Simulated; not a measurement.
# Se4Fe2Na2, r2SCAN with spin-orbit coupling: a self-consistent calculation at fixed positions

Program: an electronic-structure code (development build), plane waves with its own PAW datasets. The cell is a known structure type with other elements put in, at an estimated volume. It was generated, and needn't be a real material.

## Input

Lengths are in Å, energies in eV and positions fractional. Keys for the starting density, mixing and convergence are left out.

```yaml
crystal:
  lattice:
    - [1.686196, 2.920573, 0.0]
    - [-1.686196, 2.920573, 0.0]
    - [0.0, 0.0, 14.907992]
  atoms:
    - { symbol: Se, position: [0.3333, 0.3334, 0.141] }
    - { symbol: Se, position: [0.6666, 0.6667, 0.641] }
    - { symbol: Se, position: [0.3333, 0.3334, 0.359] }
    - { symbol: Se, position: [0.6667, 0.6667, 0.859] }
    - { symbol: Fe, position: [0.0, 0.0, 0.25], spin: 4, spin_axis: [0.0, 0.0, 1.0] }
    - { symbol: Fe, position: [0.0, 0.0, 0.75], spin: -4, spin_axis: [0.0, 0.0, 1.0] }
    - { symbol: Na, position: [0.0, 0.0, 0.0] }
    - { symbol: Na, position: [0.0, 0.0, 0.5] }
kpoints:
  mp_grid: { grid: [6, 6, 2], shift: [0.0, 0.0, 0.5] }
magnetization:
  noncollinear: true
  spin_orbit: true
scf:
  occupations: { method: fermi_dirac, width: 0.0339 }
hamiltonian:
  pseudopotentials: { kind: paw_fr }
  xc: r2scan
basis:
  ecutwfc: 500
```

## Result

- Free energy: -33849.8485 eV per cell, -4231.2311 eV per atom (its zero depends on the PAW datasets)
- Energy extrapolated to zero smearing: -33849.8415 eV per cell
- Valence electrons: 114
- k-points at the start of the run: 42
- Spin: spinor wavefunctions
- Total spin moment of the cell: about (0.0, 0.0, 0.0) μB

Electrons near each atom are the smooth valence density's integral over a sphere (radii in Å: Se 1.40, Fe 1.40, Na 1.40). The spheres may overlap, only waves up to 11 Å⁻¹ are summed, and the values aren't ionic charges. The spin moments are the program's own, under a smooth weight round each atom that overlaps its neighbours', so an atom can show some of a neighbour's spin and they needn't add up to the total.

| Atom | Electrons | Spin moment (x, y, z), μB |
|---|---|---|
| Se 1 | 15.14 | 0.00, 0.00, 0.00 |
| Se 2 | 15.14 | 0.00, 0.00, 0.00 |
| Se 3 | 15.14 | 0.00, 0.00, 0.00 |
| Se 4 | 15.14 | 0.00, 0.00, 0.00 |
| Fe 5 | 15.43 | 0.00, 0.00, 3.04 |
| Fe 6 | 15.43 | 0.00, 0.00, -3.04 |
| Na 7 | 8.38 | 0.00, 0.00, 0.00 |
| Na 8 | 8.38 | 0.00, 0.00, 0.00 |

Long-wave Fourier components of the smooth valence density, as its integral over the cell times exp(-iG·r), in electrons:

| h k l | d, Å | Re | Im |
|---|---|---|---|
| 0 0 2 | 7.454 | -25.1 | 0.00 |
| 0 0 4 | 3.727 | -5.93 | 0.00 |
| 0 1 0 | 2.921 | 14.1 | 0.01 |
| 1 0 0 | 2.921 | 14.1 | 0.00 |
| 1 1 0 | 2.921 | 14.1 | 0.00 |
| 0 1 1 | 2.866 | -28.4 | 0.01 |
| 0 1 -1 | 2.866 | 28.4 | -0.01 |
| 1 0 1 | 2.866 | -28.4 | 0.00 |
| 1 0 -1 | 2.866 | 28.4 | 0.01 |
| 1 1 1 | 2.866 | 28.4 | 0.00 |
| 1 1 -1 | 2.866 | -28.4 | 0.01 |
| 0 1 2 | 2.719 | -4.59 | 0.00 |
| 0 1 -2 | 2.719 | -4.59 | 0.00 |
| 1 0 2 | 2.719 | -4.60 | 0.01 |

This state isn't known to be the ground state.
